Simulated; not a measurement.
# F3KMnCsO3Tb, a composed functional +U: a self-consistent calculation at fixed positions

Program: an electronic-structure code (development build), plane waves with its own PAW datasets. The cell is a stack of two films. It was generated, and needn't be a real material.

## Input

Lengths are in Å, energies in eV and positions fractional. Keys for the starting density, mixing and convergence are left out.

```yaml
crystal:
  lattice:
    - [4.241637, -0.085933, -0.023559]
    - [0.085933, -4.408817, -0.036603]
    - [-0.051737, 0.080383, 9.354127]
  atoms:
    - { symbol: F, position: [0.293782, 0.271815, 0.313687] }
    - { symbol: F, position: [0.803194, 0.775895, 0.315569] }
    - { symbol: F, position: [0.295486, 0.778266, 0.106565] }
    - { symbol: K, position: [0.787069, 0.273191, 0.105358] }
    - { symbol: Mn, position: [0.298058, 0.777303, 0.31459], spin: 4.5 }
    - { symbol: Cs, position: [0.831793, 0.06572, 0.596231] }
    - { symbol: O, position: [0.333719, 0.061826, 0.845404] }
    - { symbol: O, position: [0.837116, 0.557024, 0.845389] }
    - { symbol: O, position: [0.329642, 0.565538, 0.595654] }
    - { symbol: Tb, position: [0.349933, 0.562328, 0.8479], spin: 6.0 }
kpoints:
  mp_grid: { grid: [4, 4, 2], shift: [0.5, 0.5, 0.5] }
magnetization:
  spin_polarized: true
scf:
  occupations: { method: gaussian, width: 0.2035 }
hamiltonian:
  pseudopotentials: { kind: paw }
  xc: { exchange: { slater: 0.35, pbe: 0.65 }, correlation: lda }
  hubbard:
    projectors: all-electron-ortho-atomic
    sites:
      - { species: Mn, l: d, u_eff: 3.21 }
      - { species: Tb, l: f, u_eff: 6.93 }
      - { species: O, l: p, u_eff: 4.93 }
basis:
  ecutwfc: 420
```

## Result

- Free energy: -25137.6638 eV per cell, -2513.7664 eV per atom (its zero depends on the PAW datasets)
- Energy extrapolated to zero smearing: -25137.6638 eV per cell
- Valence electrons: 91
- k-points at the start of the run: 16
- Spin: collinear
- Total spin moment of the cell: about 9.0 μB

Electrons near each atom are the smooth valence density's integral over a sphere (radii in Å: F 0.96, K 1.40, Mn 1.40, Cs 1.40, O 0.95, Tb 1.40). The spheres may overlap, only waves up to 11 Å⁻¹ are summed, and the values aren't ionic charges. The spin moments are the program's own, from other spheres that don't overlap.

| Atom | Electrons | Spin moment, μB |
|---|---|---|
| F 1 | 6.69 | 0.05 |
| F 2 | 6.72 | 0.05 |
| F 3 | 6.73 | 0.05 |
| K 4 | 7.82 | 0.00 |
| Mn 5 | 14.06 | 4.02 |
| Cs 6 | 6.72 | -0.02 |
| O 7 | 5.54 | -0.79 |
| O 8 | 5.78 | -0.15 |
| O 9 | 5.43 | -0.86 |
| Tb 10 | 16.99 | 5.80 |

Long-wave Fourier components of the smooth valence density, as its integral over the cell times exp(-iG·r), in electrons:

| h k l | d, Å | Re | Im |
|---|---|---|---|
| 0 0 1 | 9.353 | 6.41 | -3.03 |
| 0 0 2 | 4.676 | -19.4 | 19.6 |
| 0 1 0 | 4.406 | -11.3 | 17.2 |
| 1 0 0 | 4.239 | -11.7 | -23.0 |
| 0 1 -1 | 4.011 | -14.1 | 11.2 |
| 0 1 1 | 3.960 | -1.57 | -14.7 |
| 1 0 -1 | 3.876 | -2.17 | 2.09 |
| 1 0 1 | 3.846 | -4.40 | -4.69 |
| 0 1 -2 | 3.234 | 13.4 | 0.25 |
| 0 1 2 | 3.180 | -8.98 | -16.9 |
| 1 0 -2 | 3.157 | -10.9 | 17.4 |
| 1 0 2 | 3.124 | 18.7 | 2.35 |
| 0 0 3 | 3.118 | -2.81 | 10.6 |
| 1 1 0 | 3.117 | 18.0 | 0.90 |

This state isn't known to be the ground state. An open f shell has many self-consistent states, and a run often ends in a higher one.
